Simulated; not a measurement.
# Ca4Ga4Pt4, PBE: a self-consistent calculation at fixed positions

Program: an electronic-structure code (development build), plane waves with its own PAW datasets. The cell is a slab in vacuum. It was generated, and needn't be a real material.

## Input

Lengths are in Å, energies in eV and positions fractional. Keys for the starting density, mixing and convergence are left out.

```yaml
crystal:
  lattice:
    - [7.666932, 0.0, 0.0]
    - [0.477985, -4.579306, 0.0]
    - [0.0, 0.0, 16.229729]
  atoms:
    - { symbol: Ca, position: [0.671683, 0.185028, 0.323209] }
    - { symbol: Ca, position: [0.164265, 0.722202, 0.069671] }
    - { symbol: Ca, position: [0.812285, 0.205219, 0.083288] }
    - { symbol: Ca, position: [0.335148, 0.720128, 0.290972] }
    - { symbol: Ga, position: [0.063175, 0.224081, 0.383486] }
    - { symbol: Ga, position: [0.593984, 0.69128, 0.445532] }
    - { symbol: Ga, position: [0.396259, 0.211263, 0.160073] }
    - { symbol: Ga, position: [0.919415, 0.709077, 0.237973] }
    - { symbol: Pt, position: [0.411799, 0.232059, 0.448481] }
    - { symbol: Pt, position: [0.870412, 0.714395, 0.393492] }
    - { symbol: Pt, position: [0.136498, 0.286429, 0.22957] }
    - { symbol: Pt, position: [0.592479, 0.724238, 0.165883] }
kpoints:
  mp_grid: { grid: [3, 4, 1], shift: [0.0, 0.5, 0.0] }
magnetization:
  spin_polarized: false
scf:
  occupations: { method: fermi_dirac }
  lower_state_search: "off"
hamiltonian:
  pseudopotentials: { kind: paw }
  xc: pbe
basis:
  ecutwfc: 420
```

## Result

- Free energy: -72495.5772 eV per cell, -6041.2981 eV per atom (its zero depends on the PAW datasets)
- Energy extrapolated to zero smearing: -72495.4493 eV per cell
- Valence electrons: 164
- k-points at the start of the run: 6
- Spin: not polarised

Electrons near each atom are the smooth valence density's integral over a sphere (radii in Å: Ca 1.40, Ga 1.40, Pt 1.40). The spheres may overlap, only waves up to 11 Å⁻¹ are summed, and the values aren't ionic charges.

| Atom | Electrons |
|---|---|
| Ca 1 | 8.55 |
| Ca 2 | 8.32 |
| Ca 3 | 8.33 |
| Ca 4 | 8.54 |
| Ga 5 | 11.87 |
| Ga 6 | 12.11 |
| Ga 7 | 12.22 |
| Ga 8 | 12.07 |
| Pt 9 | 16.80 |
| Pt 10 | 17.06 |
| Pt 11 | 17.14 |
| Pt 12 | 16.88 |

Long-wave Fourier components of the smooth valence density, as the integral over the cell of the density times exp(-iG·r), in electrons:

| h k l | d, Å | Re | Im |
|---|---|---|---|
| 0 0 1 | 16.230 | -22.9 | -113 |
| 0 0 2 | 8.115 | -17.0 | 11.3 |
| 1 0 0 | 7.625 | -4.50 | 1.28 |
| 1 0 1 | 6.902 | 4.84 | -9.05 |
| 1 0 -1 | 6.902 | 6.04 | -2.46 |
| 1 0 2 | 5.557 | -21.5 | 17.7 |
| 1 0 -2 | 5.557 | -5.84 | -5.19 |
| 0 0 3 | 5.410 | -21.2 | -30.2 |
| 0 1 0 | 4.579 | -7.09 | -0.11 |
| 1 0 3 | 4.412 | 44.0 | 15.3 |
| 1 0 -3 | 4.412 | 17.9 | -5.26 |
| 0 1 1 | 4.407 | 3.35 | 8.61 |
| 0 1 -1 | 4.407 | 1.76 | -2.46 |
| 1 1 0 | 4.119 | -35.2 | -0.52 |

This state isn't known to be the ground state.
